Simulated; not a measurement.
# NiBaTb2O5, PBE: a self-consistent calculation at fixed positions

Program: an electronic-structure code (development build), plane waves with its own PAW datasets. The cell matches entry 2002502 of the Crystallography Open Database, at 0.993 times its volume per atom.

## Input

Lengths are in Å, energies in eV and positions fractional. Keys for the starting density, mixing and convergence are left out.

```yaml
crystal:
  lattice:
    - [0.0, 5.786778, 0.0]
    - [3.774376, 0.0, 0.0]
    - [1.887188, 2.893389, -5.690498]
  atoms:
    - { symbol: Ni, position: [0.5, 0.5, 0.0] }
    - { symbol: Ba, position: [0.0, 0.0, 0.0] }
    - { symbol: Tb, position: [0.7028, 0.2028, 0.5944] }
    - { symbol: Tb, position: [0.2972, 0.7972, 0.4056] }
    - { symbol: O, position: [0.086, 0.325, 0.35] }
    - { symbol: O, position: [0.564, 0.325, 0.35] }
    - { symbol: O, position: [0.914, 0.675, 0.65] }
    - { symbol: O, position: [0.436, 0.675, 0.65] }
    - { symbol: O, position: [0.5, 0.0, 0.0] }
kpoints:
  mp_grid: { grid: [4, 5, 3], shift: [0.5, 0.5, 0.0] }
magnetization:
  spin_polarized: false
scf:
  occupations: { method: fermi_dirac }
  lower_state_search: "off"
hamiltonian:
  pseudopotentials: { kind: paw }
  xc: pbe
basis:
  ecutwfc: 420
```

## Result

- Free energy: -34511.9250 eV per cell, -3834.6583 eV per atom (its zero depends on the PAW datasets)
- Energy extrapolated to zero smearing: -34511.2255 eV per cell
- Valence electrons: 96
- k-points at the start of the run: 30
- Spin: not polarised

Electrons near each atom are the smooth valence density's integral over a sphere (radii in Å: Ni 1.38, Ba 1.40, Tb 1.40, O 0.95). The spheres may overlap, only waves up to 11 Å⁻¹ are summed, and the values aren't ionic charges.

| Atom | Electrons |
|---|---|
| Ni 1 | 17.85 |
| Ba 2 | 7.32 |
| Tb 3 | 17.33 |
| Tb 4 | 17.33 |
| O 5 | 5.67 |
| O 6 | 5.67 |
| O 7 | 5.67 |
| O 8 | 5.67 |
| O 9 | 5.74 |

Long-wave Fourier components of the smooth valence density, as its integral over the cell times exp(-iG·r), in electrons:

| h k l | d, Å | Re | Im |
|---|---|---|---|
| 0 0 1 | 5.691 | -10.9 | 0.00 |
| 1 0 0 | 5.158 | -24.9 | 0.00 |
| 1 0 1 | 5.158 | -24.9 | 0.00 |
| 0 1 0 | 3.583 | -6.55 | 0.00 |
| 0 1 1 | 3.583 | -6.55 | 0.00 |
| 1 0 2 | 3.173 | 5.34 | 0.00 |
| 1 0 -1 | 3.173 | 5.34 | 0.00 |
| 1 1 1 | 3.161 | -10.0 | 0.00 |
| 1 -1 0 | 3.161 | -10.0 | 0.00 |
| 2 0 1 | 2.893 | 25.8 | 0.00 |
| 0 0 2 | 2.845 | 23.6 | 0.00 |
| 1 1 0 | 2.764 | 29.1 | 0.00 |
| 1 1 2 | 2.764 | 29.1 | 0.00 |
| 1 -1 1 | 2.764 | 29.1 | 0.00 |

This state isn't known to be the ground state.
